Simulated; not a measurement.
# CSiONH4, PBE: a self-consistent calculation at fixed positions

Program: an electronic-structure code (development build), plane waves with its own PAW datasets. The system is an isolated atom, molecule or cluster in a periodic box.

## Input

Lengths are in Å, energies in eV and positions fractional. Keys for the starting density, mixing and convergence are left out.

```yaml
crystal:
  lattice:
    - [10.746061, 0.0, 0.0]
    - [0.0, 10.766773, 0.0]
    - [0.0, 0.0, 11.613925]
  atoms:
    - { symbol: C, position: [0.558433461, 0.626704792, 0.561337638], spin: 1.0 }
    - { symbol: Si, position: [0.574628814, 0.493833368, 0.453189173] }
    - { symbol: O, position: [0.628353888, 0.373295208, 0.488354419] }
    - { symbol: "N", position: [0.43914414, 0.603007145, 0.629920652] }
    - { symbol: H, position: [0.629407633, 0.613965619, 0.621961523] }
    - { symbol: H, position: [0.518863829, 0.512246452, 0.338965004] }
    - { symbol: H, position: [0.370592367, 0.612135468, 0.567680853] }
    - { symbol: H, position: [0.4321273, 0.520981657, 0.661034996] }
kpoints:
  mp_grid: { grid: [1, 1, 1], shift: [0.0, 0.0, 0.0] }
magnetization:
  spin_polarized: true
scf:
  occupations: { method: gaussian, width: 0.0447 }
hamiltonian:
  pseudopotentials: { kind: paw }
  xc: pbe
basis:
  ecutwfc: 420
```

## Result

- Free energy: -1898.3996 eV per cell, -237.2999 eV per atom (its zero depends on the PAW datasets)
- Energy extrapolated to zero smearing: -1898.3996 eV per cell
- Valence electrons: 23
- k-points at the start of the run: 1
- Spin: collinear
- Total spin moment of the cell: about 1.0 μB

Electrons near each atom are the smooth valence density's integral over a sphere (radii in Å: C 1.06, Si 1.40, O 0.95, N 1.02, H 0.66). The spheres may overlap, only waves up to 11 Å⁻¹ are summed, and the values aren't ionic charges. The spin moments are the program's own, from other spheres that don't overlap.

| Atom | Electrons | Spin moment, μB |
|---|---|---|
| C 1 | 4.12 | 0.14 |
| Si 2 | 5.24 | 0.01 |
| O 3 | 5.76 | 0.06 |
| N 4 | 5.39 | 0.03 |
| H 5 | 0.93 | 0.00 |
| H 6 | 0.72 | 0.00 |
| H 7 | 0.94 | 0.00 |
| H 8 | 1.07 | 0.02 |

Long-wave Fourier components of the smooth valence density, as its integral over the cell times exp(-iG·r), in electrons:

| h k l | d, Å | Re | Im |
|---|---|---|---|
| 0 0 1 | 11.614 | -18.9 | 4.61 |
| 0 1 0 | 10.767 | -17.4 | 2.59 |
| 1 0 0 | 10.746 | -18.5 | 5.34 |
| 0 1 1 | 7.896 | 9.90 | -4.26 |
| 0 1 -1 | 7.896 | 18.3 | 2.19 |
| 1 0 1 | 7.888 | 16.7 | -9.53 |
| 1 0 -1 | 7.888 | 13.2 | -1.54 |
| 1 1 0 | 7.606 | 17.5 | -6.79 |
| 1 -1 0 | 7.606 | 10.7 | -0.58 |
| 1 1 1 | 6.363 | -12.2 | 8.51 |
| 1 1 -1 | 6.363 | -16.4 | 2.66 |
| 1 -1 1 | 6.363 | -13.2 | 4.76 |
| 1 -1 -1 | 6.363 | -3.22 | -0.50 |
| 0 0 2 | 5.807 | 9.88 | -6.07 |

This state isn't known to be the ground state.
